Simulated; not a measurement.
# Mn2As2La2, PBEsol: a self-consistent calculation at fixed positions

Program: an electronic-structure code (development build), plane waves with its own PAW datasets. The cell is a known structure type with other elements put in, at an estimated volume. It was generated, and needn't be a real material.

## Input

Lengths are in Å, energies in eV and positions fractional. Keys for the starting density, mixing and convergence are left out.

```yaml
crystal:
  lattice:
    - [4.780982, 0.0, 0.0]
    - [0.0, 4.780982, 0.0]
    - [0.0, 0.0, 6.929788]
  atoms:
    - { symbol: Mn, position: [0.0, 0.0, 0.0] }
    - { symbol: Mn, position: [0.5, 0.5, 0.0] }
    - { symbol: As, position: [0.0, 0.5, 0.758] }
    - { symbol: As, position: [0.5, 0.0, 0.242] }
    - { symbol: La, position: [0.0, 0.0, 0.5] }
    - { symbol: La, position: [0.5, 0.5, 0.5] }
kpoints:
  mp_grid: { grid: [4, 4, 3], shift: [0.5, 0.5, 0.0] }
magnetization:
  spin_polarized: false
scf:
  occupations: { method: fermi_dirac, width: 0.1128 }
  lower_state_search: "off"
hamiltonian:
  pseudopotentials: { kind: paw }
  xc: pbesol
basis:
  ecutwfc: 420
```

## Result

- Free energy: -29682.1743 eV per cell, -4947.0290 eV per atom (its zero depends on the PAW datasets)
- Energy extrapolated to zero smearing: -29681.8135 eV per cell
- Valence electrons: 82
- k-points at the start of the run: 6
- Spin: not polarised

Electrons near each atom are the smooth valence density's integral over a sphere (radii in Å: Mn 1.40, As 1.40, La 1.40). The spheres may overlap, only waves up to 11 Å⁻¹ are summed, and the values aren't ionic charges.

| Atom | Electrons |
|---|---|
| Mn 1 | 13.84 |
| Mn 2 | 13.84 |
| As 3 | 14.07 |
| As 4 | 14.07 |
| La 5 | 8.37 |
| La 6 | 8.37 |

Long-wave Fourier components of the smooth valence density, as its integral over the cell times exp(-iG·r), in electrons:

| h k l | d, Å | Re | Im |
|---|---|---|---|
| 0 0 1 | 6.930 | 11.5 | 0.00 |
| 0 1 1 | 3.935 | 0.00 | -23.4 |
| 0 1 -1 | 3.935 | 0.00 | 23.4 |
| 1 0 1 | 3.935 | 0.00 | 23.4 |
| 1 0 -1 | 3.935 | 0.00 | -23.4 |
| 0 0 2 | 3.465 | 10.5 | 0.00 |
| 1 1 0 | 3.381 | 10.1 | 0.00 |
| 1 -1 0 | 3.381 | 10.1 | 0.00 |
| 1 1 1 | 3.038 | 11.7 | 0.00 |
| 1 1 -1 | 3.038 | 11.7 | 0.00 |
| 1 -1 1 | 3.038 | 11.7 | 0.00 |
| 1 -1 -1 | 3.038 | 11.7 | 0.00 |
| 0 1 2 | 2.806 | 0.00 | -1.64 |
| 0 1 -2 | 2.806 | 0.00 | 1.64 |

This state isn't known to be the ground state.
